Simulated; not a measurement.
# Mg2Sb2Ca, r2SCAN: a self-consistent calculation at fixed positions

Program: an electronic-structure code (development build), plane waves with its own PAW datasets. The cell is a known structure type with other elements put in, at an estimated volume. It was generated, and needn't be a real material.

## Input

Lengths are in Å, energies in eV and positions fractional. Keys for the starting density, mixing and convergence are left out.

```yaml
crystal:
  lattice:
    - [2.338324, 4.050095, 0.0]
    - [-2.338324, 4.050095, 0.0]
    - [0.0, 0.0, 7.593373]
  atoms:
    - { symbol: Mg, position: [0.3333, 0.3334, 0.6299] }
    - { symbol: Mg, position: [0.6667, 0.6666, 0.3701] }
    - { symbol: Sb, position: [0.3333, 0.3334, 0.2422] }
    - { symbol: Sb, position: [0.6667, 0.6666, 0.7578] }
    - { symbol: Ca, position: [0.0, 0.0, 0.0] }
kpoints:
  mp_grid: { grid: [5, 5, 3], shift: [0.0, 0.0, 0.5] }
magnetization:
  spin_polarized: false
scf:
  occupations: { method: fermi_dirac }
  lower_state_search: "off"
hamiltonian:
  pseudopotentials: { kind: paw }
  xc: r2scan
basis:
  ecutwfc: 500
```

## Result

- Free energy: -18677.1713 eV per cell, -3735.4343 eV per atom (its zero depends on the PAW datasets)
- Energy extrapolated to zero smearing: -18677.1712 eV per cell
- Valence electrons: 60
- k-points at the start of the run: 24
- Spin: not polarised

Electrons near each atom are the smooth valence density's integral over a sphere (radii in Å: Mg 1.40, Sb 1.40, Ca 1.40). The spheres may overlap, only waves up to 11 Å⁻¹ are summed, and the values aren't ionic charges.

| Atom | Electrons |
|---|---|
| Mg 1 | 8.85 |
| Mg 2 | 8.85 |
| Sb 3 | 13.30 |
| Sb 4 | 13.30 |
| Ca 5 | 8.34 |

Long-wave Fourier components of the smooth valence density, as its integral over the cell times exp(-iG·r), in electrons:

| h k l | d, Å | Re | Im |
|---|---|---|---|
| 0 0 1 | 7.593 | -2.50 | 0.00 |
| 0 1 0 | 4.050 | -12.2 | 0.00 |
| 1 0 0 | 4.050 | -12.2 | 0.00 |
| 1 1 0 | 4.050 | -12.2 | 0.00 |
| 0 0 2 | 3.797 | -15.6 | 0.00 |
| 0 1 1 | 3.574 | 2.86 | 0.00 |
| 0 1 -1 | 3.574 | 19.2 | 0.00 |
| 1 0 1 | 3.574 | 2.86 | 0.00 |
| 1 0 -1 | 3.574 | 19.2 | 0.00 |
| 1 1 1 | 3.574 | 19.2 | 0.00 |
| 1 1 -1 | 3.574 | 2.86 | 0.00 |
| 0 1 2 | 2.770 | 0.71 | 0.00 |
| 0 1 -2 | 2.770 | 27.0 | 0.00 |
| 1 0 2 | 2.770 | 0.70 | 0.00 |

This state isn't known to be the ground state.
